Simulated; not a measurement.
# GaHGeCa, PBE with spin-orbit coupling: a self-consistent calculation at fixed positions

Program: an electronic-structure code (development build), plane waves with its own PAW datasets. The cell matches entry 4124018 of the Crystallography Open Database, at 1.029 times its volume per atom.

## Input

Lengths are in Å, energies in eV and positions fractional. Keys for the starting density, mixing and convergence are left out.

```yaml
crystal:
  lattice:
    - [2.095051, 3.62873, 0.0]
    - [-2.095051, 3.62873, 0.0]
    - [0.0, 0.0, 4.844827]
  atoms:
    - { symbol: Ga, position: [0.6667, 0.6666, 0.5652] }
    - { symbol: H, position: [0.6667, 0.6666, 0.9293] }
    - { symbol: Ge, position: [0.3333, 0.3334, 0.4243] }
    - { symbol: Ca, position: [0.0, 0.0, 0.0] }
kpoints:
  mp_grid: { grid: [5, 5, 4], shift: [0.0, 0.0, 0.0] }
magnetization:
  noncollinear: true
  spin_orbit: true
scf:
  occupations: { method: fermi_dirac }
hamiltonian:
  pseudopotentials: { kind: paw_fr }
  xc: pbe
basis:
  ecutwfc: 420
```

## Result

- Free energy: -9912.6251 eV per cell, -2478.1563 eV per atom (its zero depends on the PAW datasets)
- Energy extrapolated to zero smearing: -9912.6224 eV per cell
- Valence electrons: 38
- k-points at the start of the run: 33
- Spin: spinor wavefunctions, with every site's spin moment under 0.01 μB

Electrons near each atom are the smooth valence density's integral over a sphere (radii in Å: Ga 1.40, H 0.66, Ge 1.40, Ca 1.40). The spheres may overlap, only waves up to 11 Å⁻¹ are summed, and the values aren't ionic charges.

| Atom | Electrons |
|---|---|
| Ga 1 | 12.25 |
| H 2 | 0.67 |
| Ge 3 | 13.09 |
| Ca 4 | 8.44 |

Long-wave Fourier components of the smooth valence density, as its integral over the cell times exp(-iG·r), in electrons:

| h k l | d, Å | Re | Im |
|---|---|---|---|
| 0 0 1 | 4.845 | -12.4 | -0.70 |
| 0 1 0 | 3.629 | -4.38 | 0.00 |
| 1 0 0 | 3.629 | -4.37 | 0.00 |
| 1 1 0 | 3.629 | -4.37 | 0.00 |
| 0 1 1 | 2.904 | 6.30 | 1.03 |
| 0 1 -1 | 2.904 | 20.5 | 0.50 |
| 1 0 1 | 2.904 | 6.29 | 1.03 |
| 1 0 -1 | 2.904 | 20.5 | 0.50 |
| 1 1 1 | 2.904 | 20.5 | -0.50 |
| 1 1 -1 | 2.904 | 6.29 | -1.03 |
| 0 0 2 | 2.422 | 15.3 | 1.45 |
| 1 -1 0 | 2.095 | 19.0 | 0.00 |
| 1 2 0 | 2.095 | 19.0 | 0.00 |
| 2 1 0 | 2.095 | 19.0 | 0.00 |

This state isn't known to be the ground state.
